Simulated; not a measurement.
# Cd10Br4, revPBE: a self-consistent calculation at fixed positions

Program: an electronic-structure code (development build), plane waves with its own PAW datasets. The cell is a known structure type with other elements put in, then strained and with its atoms displaced. It was generated, and needn't be a real material.

## Input

Lengths are in Å, energies in eV and positions fractional. Keys for the starting density, mixing and convergence are left out.

```yaml
crystal:
  lattice:
    - [9.799982, -0.243013, -0.18639]
    - [-0.243013, 9.83878, -0.1971]
    - [-0.059701, -0.063131, 3.30595]
  atoms:
    - { symbol: Cd, position: [0.013257, 0.222173, 0.979583] }
    - { symbol: Cd, position: [0.793363, 0.056538, 0.937391] }
    - { symbol: Cd, position: [0.928913, 0.761393, 0.035871] }
    - { symbol: Cd, position: [0.206001, 0.986573, 0.011744] }
    - { symbol: Cd, position: [0.535397, 0.234227, 0.904316] }
    - { symbol: Cd, position: [0.274192, 0.444695, 0.953962] }
    - { symbol: Cd, position: [0.438374, 0.711374, 0.908925] }
    - { symbol: Cd, position: [0.716372, 0.551763, 0.990971] }
    - { symbol: Br, position: [0.186801, 0.694049, 0.458348] }
    - { symbol: Br, position: [0.287697, 0.175348, 0.369256] }
    - { symbol: Br, position: [0.758022, 0.299819, 0.479106] }
    - { symbol: Br, position: [0.694271, 0.791056, 0.536137] }
    - { symbol: Cd, position: [0.038019, 0.50515, 0.85711] }
    - { symbol: Cd, position: [0.515541, 0.984707, 0.08412] }
kpoints:
  mp_grid: { grid: [2, 2, 5], shift: [0.0, 0.0, 0.5] }
magnetization:
  spin_polarized: false
scf:
  occupations: { method: fermi_dirac, width: 0.1042 }
  lower_state_search: "off"
hamiltonian:
  pseudopotentials: { kind: paw }
  xc: revpbe
basis:
  ecutwfc: 420
```

## Result

- Free energy: -93748.9739 eV per cell, -6696.3553 eV per atom (its zero depends on the PAW datasets)
- Energy extrapolated to zero smearing: -93748.8914 eV per cell
- Valence electrons: 228
- k-points at the start of the run: 12
- Spin: not polarised

Electrons near each atom are the smooth valence density's integral over a sphere (radii in Å: Cd 1.40, Br 1.40). The spheres may overlap, only waves up to 11 Å⁻¹ are summed, and the values aren't ionic charges.

| Atom | Electrons |
|---|---|
| Cd 1 | 18.76 |
| Cd 2 | 18.77 |
| Cd 3 | 18.72 |
| Cd 4 | 18.87 |
| Cd 5 | 18.79 |
| Cd 6 | 18.80 |
| Cd 7 | 18.70 |
| Cd 8 | 18.68 |
| Br 9 | 6.17 |
| Br 10 | 6.35 |
| Br 11 | 6.18 |
| Br 12 | 6.18 |
| Cd 13 | 18.88 |
| Cd 14 | 18.84 |

Long-wave Fourier components of the smooth valence density, as its integral over the cell times exp(-iG·r), in electrons:

| h k l | d, Å | Re | Im |
|---|---|---|---|
| 0 1 0 | 9.824 | 3.14 | -2.79 |
| 1 0 0 | 9.786 | 2.06 | 1.12 |
| 1 -1 0 | 7.115 | -12.8 | 8.26 |
| 1 1 0 | 6.764 | -18.0 | 4.58 |
| 0 2 0 | 4.912 | 10.2 | -21.9 |
| 2 0 0 | 4.893 | 9.25 | -2.08 |
| 1 -2 0 | 4.482 | -15.1 | -11.0 |
| 2 -1 0 | 4.471 | 22.5 | 4.87 |
| 1 2 0 | 4.304 | 20.1 | -10.7 |
| 2 1 0 | 4.294 | -11.8 | 2.43 |
| 2 -2 0 | 3.558 | -54.0 | -18.9 |
| 2 2 0 | 3.382 | -49.8 | -24.9 |
| 0 0 1 | 3.302 | 117 | 24.8 |
| 0 3 0 | 3.275 | 0.01 | -4.16 |

This state isn't known to be the ground state.
